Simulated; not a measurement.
# Rh2Cr6, r2SCAN: a self-consistent calculation at fixed positions

Program: an electronic-structure code (development build), plane waves with its own PAW datasets. The cell is a known structure type with other elements put in, at an estimated volume. It was generated, and needn't be a real material.

## Input

Lengths are in Å, energies in eV and positions fractional. Keys for the starting density, mixing and convergence are left out.

```yaml
crystal:
  lattice:
    - [4.626809, 0.0, 0.0]
    - [0.0, 4.626809, 0.0]
    - [0.0, 0.0, 4.626809]
  atoms:
    - { symbol: Rh, position: [0.0, 0.0, 0.0] }
    - { symbol: Rh, position: [0.5, 0.5, 0.5] }
    - { symbol: Cr, position: [0.25, 0.0, 0.5] }
    - { symbol: Cr, position: [0.5, 0.75, 0.0] }
    - { symbol: Cr, position: [0.75, 0.0, 0.5] }
    - { symbol: Cr, position: [0.5, 0.25, 0.0] }
    - { symbol: Cr, position: [0.0, 0.5, 0.75] }
    - { symbol: Cr, position: [0.0, 0.5, 0.25] }
kpoints:
  mp_grid: { grid: [4, 4, 4], shift: [0.0, 0.0, 0.0] }
magnetization:
  spin_polarized: false
scf:
  occupations: { method: fermi_dirac }
  lower_state_search: "off"
hamiltonian:
  pseudopotentials: { kind: paw }
  xc: r2scan
basis:
  ecutwfc: 500
```

## Result

- Free energy: -33124.5281 eV per cell, -4140.5660 eV per atom (its zero depends on the PAW datasets)
- Energy extrapolated to zero smearing: -33124.3127 eV per cell
- Valence electrons: 118
- k-points at the start of the run: 10
- Spin: not polarised

Electrons near each atom are the smooth valence density's integral over a sphere (radii in Å: Rh 1.40, Cr 1.40). The spheres may overlap, only waves up to 11 Å⁻¹ are summed, and the values aren't ionic charges.

| Atom | Electrons |
|---|---|
| Rh 1 | 16.73 |
| Rh 2 | 16.73 |
| Cr 3 | 13.84 |
| Cr 4 | 13.84 |
| Cr 5 | 13.84 |
| Cr 6 | 13.84 |
| Cr 7 | 13.84 |
| Cr 8 | 13.84 |

Long-wave Fourier components of the smooth valence density, as its integral over the cell times exp(-iG·r), in electrons:

| h k l | d, Å | Re | Im |
|---|---|---|---|
| 0 1 1 | 3.272 | 3.03 | 0.00 |
| 0 1 -1 | 3.272 | 3.03 | 0.00 |
| 1 0 1 | 3.272 | 3.03 | 0.00 |
| 1 0 -1 | 3.272 | 3.03 | 0.00 |
| 1 1 0 | 3.272 | 3.03 | 0.00 |
| 1 -1 0 | 3.272 | 3.03 | 0.00 |
| 0 0 2 | 2.313 | 31.6 | 0.00 |
| 0 2 0 | 2.313 | 31.6 | 0.00 |
| 2 0 0 | 2.313 | 31.6 | 0.00 |
| 0 1 2 | 2.069 | 27.1 | 0.00 |
| 0 1 -2 | 2.069 | 27.1 | 0.00 |
| 0 2 1 | 2.069 | -27.1 | 0.00 |
| 0 2 -1 | 2.069 | -27.1 | 0.00 |
| 1 0 2 | 2.069 | -27.1 | 0.00 |

This state isn't known to be the ground state.
